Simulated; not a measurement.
# Ba2CaMoO6, r2SCAN +U: a self-consistent calculation at fixed positions

Program: an electronic-structure code (development build), plane waves with its own PAW datasets. The cell is disordered. It was generated, and needn't be a real material.

## Input

Lengths are in Å, energies in eV and positions fractional. Keys for the starting density, mixing and convergence are left out.

```yaml
crystal:
  lattice:
    - [5.628315, 0.127846, 1.014488]
    - [-0.513572, 5.349502, 0.318331]
    - [0.246249, 0.331196, 5.190639]
  atoms:
    - { symbol: Ba, position: [0.700245, 0.433724, 0.90399] }
    - { symbol: Ba, position: [0.477629, 0.957412, 0.635122] }
    - { symbol: Ca, position: [0.127957, 0.258297, 0.172347] }
    - { symbol: Mo, position: [0.309291, 0.734149, 0.212065] }
    - { symbol: O, position: [0.13419, 0.551645, 0.618614] }
    - { symbol: O, position: [0.108207, 0.641869, 0.917944] }
    - { symbol: O, position: [0.05801, 0.928865, 0.961366] }
    - { symbol: O, position: [0.863272, 0.895133, 0.291968] }
    - { symbol: O, position: [0.520753, 0.409986, 0.408876] }
    - { symbol: O, position: [0.001371, 0.109821, 0.621609] }
kpoints:
  mp_grid: { grid: [3, 4, 4], shift: [0.5, 0.5, 0.0] }
magnetization:
  spin_polarized: false
scf:
  occupations: { method: fermi_dirac }
  lower_state_search: "off"
hamiltonian:
  pseudopotentials: { kind: paw }
  xc: r2scan
  hubbard:
    projectors: all-electron-ortho-atomic
    sites: [{ species: Mo, l: d, u: 4.36, j: 0.89 }]
basis:
  ecutwfc: 500
```

## Result

- Free energy: -22114.2788 eV per cell, -2211.4279 eV per atom (its zero depends on the PAW datasets)
- Energy extrapolated to zero smearing: -22114.2044 eV per cell
- Valence electrons: 80
- k-points at the start of the run: 24
- Spin: not polarised

Electrons near each atom are the smooth valence density's integral over a sphere (radii in Å: Ba 1.40, Ca 1.40, Mo 1.40, O 0.95). The spheres may overlap, only waves up to 11 Å⁻¹ are summed, and the values aren't ionic charges.

| Atom | Electrons |
|---|---|
| Ba 1 | 7.46 |
| Ba 2 | 7.51 |
| Ca 3 | 8.71 |
| Mo 4 | 12.56 |
| O 5 | 5.53 |
| O 6 | 5.65 |
| O 7 | 5.51 |
| O 8 | 5.46 |
| O 9 | 5.57 |
| O 10 | 5.47 |

Eigenvalues of the Hubbard occupation matrices (for one spin):

- Mo 4 4d: 0.14 0.22 0.53 0.82 0.91

Long-wave Fourier components of the smooth valence density, as its integral over the cell times exp(-iG·r), in electrons:

| h k l | d, Å | Re | Im |
|---|---|---|---|
| 1 0 0 | 5.551 | 9.07 | -15.4 |
| 0 1 0 | 5.324 | -0.96 | 7.47 |
| 0 0 1 | 5.027 | 2.77 | -5.93 |
| 1 0 1 | 4.254 | 1.62 | -0.14 |
| 1 -1 0 | 4.029 | -2.46 | 3.77 |
| 0 1 1 | 3.930 | 1.11 | 4.55 |
| 1 1 0 | 3.680 | 14.4 | 1.44 |
| 0 1 -1 | 3.431 | -5.00 | 5.09 |
| 1 1 1 | 3.399 | 3.84 | -8.93 |
| 1 0 -1 | 3.356 | 12.9 | -6.89 |
| 1 -1 1 | 3.253 | 3.69 | -13.7 |
| 1 -1 -1 | 3.045 | -8.23 | 1.74 |
| 2 0 0 | 2.776 | 6.14 | -9.08 |
| 2 0 1 | 2.713 | 1.84 | 1.89 |

This state isn't known to be the ground state.
